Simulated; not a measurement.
# Te4Au2I2, PBEsol with spin-orbit coupling: a self-consistent calculation at fixed positions

Program: an electronic-structure code (development build), plane waves with its own PAW datasets. The cell matches entry 1510184 of the Crystallography Open Database, at 1.029 times its volume per atom.

## Input

Lengths are in Å, energies in eV and positions fractional. Keys for the starting density, mixing and convergence are left out.

```yaml
crystal:
  lattice:
    - [4.094853, 0.0, 0.0]
    - [0.0, 12.699496, 0.0]
    - [0.0, 0.0, 4.786415]
  atoms:
    - { symbol: Te, position: [0.5, 0.08158, 0.19745] }
    - { symbol: Te, position: [0.5, 0.41842, 0.19745] }
    - { symbol: Te, position: [0.5, 0.91842, 0.80255] }
    - { symbol: Te, position: [0.5, 0.58158, 0.80255] }
    - { symbol: Au, position: [0.0, 0.0, 0.5] }
    - { symbol: Au, position: [0.0, 0.5, 0.5] }
    - { symbol: I, position: [0.0, 0.25, 0.73103] }
    - { symbol: I, position: [0.0, 0.75, 0.26897] }
kpoints:
  mp_grid: { grid: [5, 2, 4], shift: [0.0, 0.0, 0.5] }
magnetization:
  noncollinear: true
  spin_orbit: true
scf:
  occupations: { method: fermi_dirac, width: 0.1 }
hamiltonian:
  pseudopotentials: { kind: paw_fr }
  xc: pbesol
basis:
  ecutwfc: 420
```

## Result

- Free energy: -68575.7296 eV per cell, -8571.9662 eV per atom (its zero depends on the PAW datasets)
- Energy extrapolated to zero smearing: -68575.6967 eV per cell
- Valence electrons: 136
- k-points at the start of the run: 12
- Spin: spinor wavefunctions, with every site's spin moment under 0.01 μB

Electrons near each atom are the smooth valence density's integral over a sphere (radii in Å: Te 1.40, Au 1.40, I 1.40). The spheres may overlap, only waves up to 11 Å⁻¹ are summed, and the values aren't ionic charges.

| Atom | Electrons |
|---|---|
| Te 1 | 14.01 |
| Te 2 | 14.01 |
| Te 3 | 14.01 |
| Te 4 | 14.01 |
| Au 5 | 17.88 |
| Au 6 | 17.88 |
| I 7 | 15.02 |
| I 8 | 15.02 |

Long-wave Fourier components of the smooth valence density, as its integral over the cell times exp(-iG·r), in electrons:

| h k l | d, Å | Re | Im |
|---|---|---|---|
| 0 2 0 | 6.350 | 32.5 | 0.00 |
| 0 0 1 | 4.786 | -17.9 | 0.00 |
| 0 1 1 | 4.479 | 3.70 | 0.00 |
| 0 1 -1 | 4.479 | -3.70 | 0.00 |
| 1 0 0 | 4.095 | 7.74 | 0.00 |
| 0 2 1 | 3.822 | -17.5 | 0.00 |
| 0 2 -1 | 3.822 | -17.5 | 0.00 |
| 1 2 0 | 3.441 | -18.1 | 0.00 |
| 1 -2 0 | 3.441 | -18.1 | 0.00 |
| 0 4 0 | 3.175 | 27.8 | 0.00 |
| 0 3 1 | 3.171 | -57.9 | 0.00 |
| 0 3 -1 | 3.171 | 57.9 | 0.00 |
| 1 0 1 | 3.111 | -39.1 | 0.00 |
| 1 0 -1 | 3.111 | -39.1 | 0.00 |

This state isn't known to be the ground state.
